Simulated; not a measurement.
# Ge4OsFe6, r2SCAN: a self-consistent calculation at fixed positions

Program: an electronic-structure code (development build), plane waves with its own PAW datasets. The cell is a known structure type with other elements put in, at an estimated volume. It was generated, and needn't be a real material.

## Input

Lengths are in Å, energies in eV and positions fractional. Keys for the starting density, mixing and convergence are left out.

```yaml
crystal:
  lattice:
    - [5.071427, 0.0, 0.0]
    - [-2.535714, 4.391987, 0.0]
    - [0.0, -2.927988, 6.587658]
  atoms:
    - { symbol: Ge, position: [0.333, 0.666, 0.999] }
    - { symbol: Ge, position: [0.667, 0.334, 0.001] }
    - { symbol: Os, position: [0.0, 0.0, 0.0] }
    - { symbol: Fe, position: [0.603, 0.706, 0.309] }
    - { symbol: Fe, position: [0.603, 0.206, 0.309] }
    - { symbol: Fe, position: [0.103, 0.706, 0.309] }
    - { symbol: Fe, position: [0.397, 0.294, 0.691] }
    - { symbol: Fe, position: [0.897, 0.294, 0.691] }
    - { symbol: Fe, position: [0.397, 0.794, 0.691] }
    - { symbol: Ge, position: [0.126, 0.252, 0.378] }
    - { symbol: Ge, position: [0.874, 0.748, 0.622] }
kpoints:
  mp_grid: { grid: [4, 5, 3], shift: [0.0, 0.0, 0.0] }
magnetization:
  spin_polarized: false
scf:
  occupations: { method: fermi_dirac }
  lower_state_search: "off"
hamiltonian:
  pseudopotentials: { kind: paw }
  xc: r2scan
basis:
  ecutwfc: 500
```

## Result

- Free energy: -55517.3048 eV per cell, -5047.0277 eV per atom (its zero depends on the PAW datasets)
- Energy extrapolated to zero smearing: -55516.9704 eV per cell
- Valence electrons: 168
- k-points at the start of the run: 31
- Spin: not polarised

Electrons near each atom are the smooth valence density's integral over a sphere (radii in Å: Ge 1.40, Os 1.40, Fe 1.40). The spheres may overlap, only waves up to 11 Å⁻¹ are summed, and the values aren't ionic charges.

| Atom | Electrons |
|---|---|
| Ge 1 | 13.24 |
| Ge 2 | 13.24 |
| Os 3 | 14.67 |
| Fe 4 | 15.95 |
| Fe 5 | 15.95 |
| Fe 6 | 15.95 |
| Fe 7 | 15.95 |
| Fe 8 | 15.95 |
| Fe 9 | 15.95 |
| Ge 10 | 13.39 |
| Ge 11 | 13.39 |

Long-wave Fourier components of the smooth valence density, as its integral over the cell times exp(-iG·r), in electrons:

| h k l | d, Å | Re | Im |
|---|---|---|---|
| 0 0 1 | 6.588 | -11.1 | 0.00 |
| 1 0 0 | 4.287 | -4.84 | 0.00 |
| 0 1 -1 | 4.287 | -4.84 | 0.00 |
| 1 -1 0 | 4.287 | -4.84 | 0.00 |
| 1 -1 1 | 4.013 | -7.11 | 0.00 |
| 1 0 -1 | 4.013 | -7.11 | 0.00 |
| 0 1 0 | 4.013 | -7.11 | 0.00 |
| 0 0 2 | 3.294 | -22.4 | 0.00 |
| 0 1 -2 | 3.283 | 0.19 | 0.00 |
| 1 0 1 | 3.283 | 0.19 | 0.00 |
| 1 -1 -1 | 3.283 | 0.19 | 0.00 |
| 0 1 1 | 2.938 | 8.71 | 0.00 |
| 1 0 -2 | 2.938 | 8.71 | 0.00 |
| 1 -1 2 | 2.938 | 8.71 | 0.00 |

This state isn't known to be the ground state.
